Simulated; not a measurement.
# Au4Sc2, r2SCAN: a self-consistent calculation at fixed positions

Program: an electronic-structure code (development build), plane waves with its own PAW datasets. The cell is a known structure type with other elements put in, then strained and with its atoms displaced. It was generated, and needn't be a real material.

## Input

Lengths are in Å, energies in eV and positions fractional. Keys for the starting density, mixing and convergence are left out.

```yaml
crystal:
  lattice:
    - [0.000688, 3.768347, 3.780506]
    - [3.758915, 0.004647, 3.776547]
    - [3.75631, 3.761783, 0.007252]
  atoms:
    - { symbol: Au, position: [0.666245, 0.550534, 0.663188] }
    - { symbol: Au, position: [0.093178, 0.642495, 0.614712] }
    - { symbol: Au, position: [0.618868, 0.619379, 0.088695] }
    - { symbol: Au, position: [0.686772, 0.115564, 0.663205] }
    - { symbol: Sc, position: [0.008491, 0.929632, 0.029102] }
    - { symbol: Sc, position: [0.30049, 0.222452, 0.232126] }
kpoints:
  mp_grid: { grid: [4, 4, 4], shift: [0.0, 0.0, 0.0] }
magnetization:
  spin_polarized: false
scf:
  occupations: { method: tetrahedron }
  lower_state_search: "off"
hamiltonian:
  pseudopotentials: { kind: paw }
  xc: r2scan
basis:
  ecutwfc: 500
```

## Result

- Free energy: -56933.7437 eV per cell, -9488.9573 eV per atom (its zero depends on the PAW datasets)
- Valence electrons: 98
- k-points at the start of the run: 36
- Spin: not polarised

Electrons near each atom are the smooth valence density's integral over a sphere (radii in Å: Au 1.40, Sc 1.40). The spheres may overlap, only waves up to 11 Å⁻¹ are summed, and the values aren't ionic charges.

| Atom | Electrons |
|---|---|
| Au 1 | 18.58 |
| Au 2 | 18.35 |
| Au 3 | 18.35 |
| Au 4 | 18.51 |
| Sc 5 | 9.49 |
| Sc 6 | 9.45 |

Long-wave Fourier components of the smooth valence density, as its integral over the cell times exp(-iG·r), in electrons:

| h k l | d, Å | Re | Im |
|---|---|---|---|
| 1 1 1 | 4.352 | -11.3 | -8.52 |
| 1 0 0 | 4.351 | -6.26 | 20.5 |
| 0 1 0 | 4.345 | -14.6 | 12.1 |
| 0 0 1 | 4.341 | -5.17 | 17.9 |
| 1 1 0 | 3.775 | 6.73 | 3.49 |
| 1 0 1 | 3.763 | -22.1 | 3.14 |
| 0 1 1 | 3.757 | 1.49 | -0.52 |
| 2 1 1 | 2.669 | 6.77 | -6.72 |
| 1 2 1 | 2.664 | 11.6 | 8.80 |
| 1 0 -1 | 2.662 | 10.7 | -2.77 |
| 0 1 -1 | 2.661 | 8.04 | 7.44 |
| 1 -1 0 | 2.659 | 8.65 | -10.8 |
| 1 1 2 | 2.658 | 9.42 | -7.15 |
| 2 2 1 | 2.277 | 8.76 | -16.4 |

This state isn't known to be the ground state.
